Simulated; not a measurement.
# F6AlHg, r2SCAN with spin-orbit coupling: a self-consistent calculation at fixed positions

Program: an electronic-structure code (development build), plane waves with its own PAW datasets. The cell is a known structure type with other elements put in, then strained and with its atoms displaced. It was generated, and needn't be a real material.

## Input

Lengths are in Å, energies in eV and positions fractional. Keys for the starting density, mixing and convergence are left out.

```yaml
crystal:
  lattice:
    - [5.320388, 0.06186, 0.002906]
    - [-2.606622, 4.63345, 0.043014]
    - [-0.03302, -3.061972, 4.863118]
  atoms:
    - { symbol: F, position: [0.207585, 0.842251, 0.763537] }
    - { symbol: F, position: [0.901834, 0.14489, 0.765818] }
    - { symbol: F, position: [0.611823, 0.533198, 0.747025] }
    - { symbol: F, position: [0.755418, 0.129616, 0.221522] }
    - { symbol: F, position: [0.067906, 0.79036, 0.204696] }
    - { symbol: F, position: [0.383233, 0.433617, 0.197886] }
    - { symbol: Al, position: [0.039867, 0.030754, 0.057832] }
    - { symbol: Hg, position: [0.51626, 0.967596, 0.48371] }
kpoints:
  mp_grid: { grid: [4, 5, 4], shift: [0.0, 0.5, 0.0] }
magnetization:
  noncollinear: true
  spin_orbit: true
scf:
  occupations: { method: fermi_dirac }
hamiltonian:
  pseudopotentials: { kind: paw_fr }
  xc: r2scan
basis:
  ecutwfc: 500
```

## Result

- Free energy: -19201.5862 eV per cell, -2400.1983 eV per atom (its zero depends on the PAW datasets)
- Energy extrapolated to zero smearing: -19201.4771 eV per cell
- Valence electrons: 65
- k-points at the start of the run: 42
- Spin: spinor wavefunctions, with every site's spin moment under 0.01 μB

Electrons near each atom are the smooth valence density's integral over a sphere (radii in Å: F 0.96, Al 1.40, Hg 1.40). The spheres may overlap, only waves up to 11 Å⁻¹ are summed, and the values aren't ionic charges.

| Atom | Electrons |
|---|---|
| F 1 | 6.65 |
| F 2 | 6.64 |
| F 3 | 6.57 |
| F 4 | 6.70 |
| F 5 | 6.69 |
| F 6 | 6.74 |
| Al 7 | 2.71 |
| Hg 8 | 18.25 |

Long-wave Fourier components of the smooth valence density, as its integral over the cell times exp(-iG·r), in electrons:

| h k l | d, Å | Re | Im |
|---|---|---|---|
| 0 0 1 | 4.892 | -8.81 | -1.37 |
| 1 0 0 | 4.461 | -11.2 | 2.43 |
| 0 1 -1 | 4.419 | -11.6 | -2.20 |
| 1 -1 0 | 4.379 | -11.7 | 3.35 |
| 0 1 0 | 3.970 | 16.4 | 3.40 |
| 1 0 -1 | 3.920 | 17.8 | -4.75 |
| 1 -1 1 | 3.867 | 17.0 | -1.95 |
| 1 0 1 | 2.899 | 11.3 | -0.66 |
| 1 -1 -1 | 2.875 | 10.0 | -5.83 |
| 0 1 -2 | 2.857 | 10.3 | -2.52 |
| 1 1 -1 | 2.711 | -4.13 | -0.98 |
| 2 -1 0 | 2.660 | -7.95 | -5.42 |
| 1 -2 1 | 2.657 | 0.28 | -3.08 |
| 0 1 1 | 2.506 | -12.0 | -2.63 |

A later search on this cell and these settings reached a lower state, so the state above isn't the ground state.
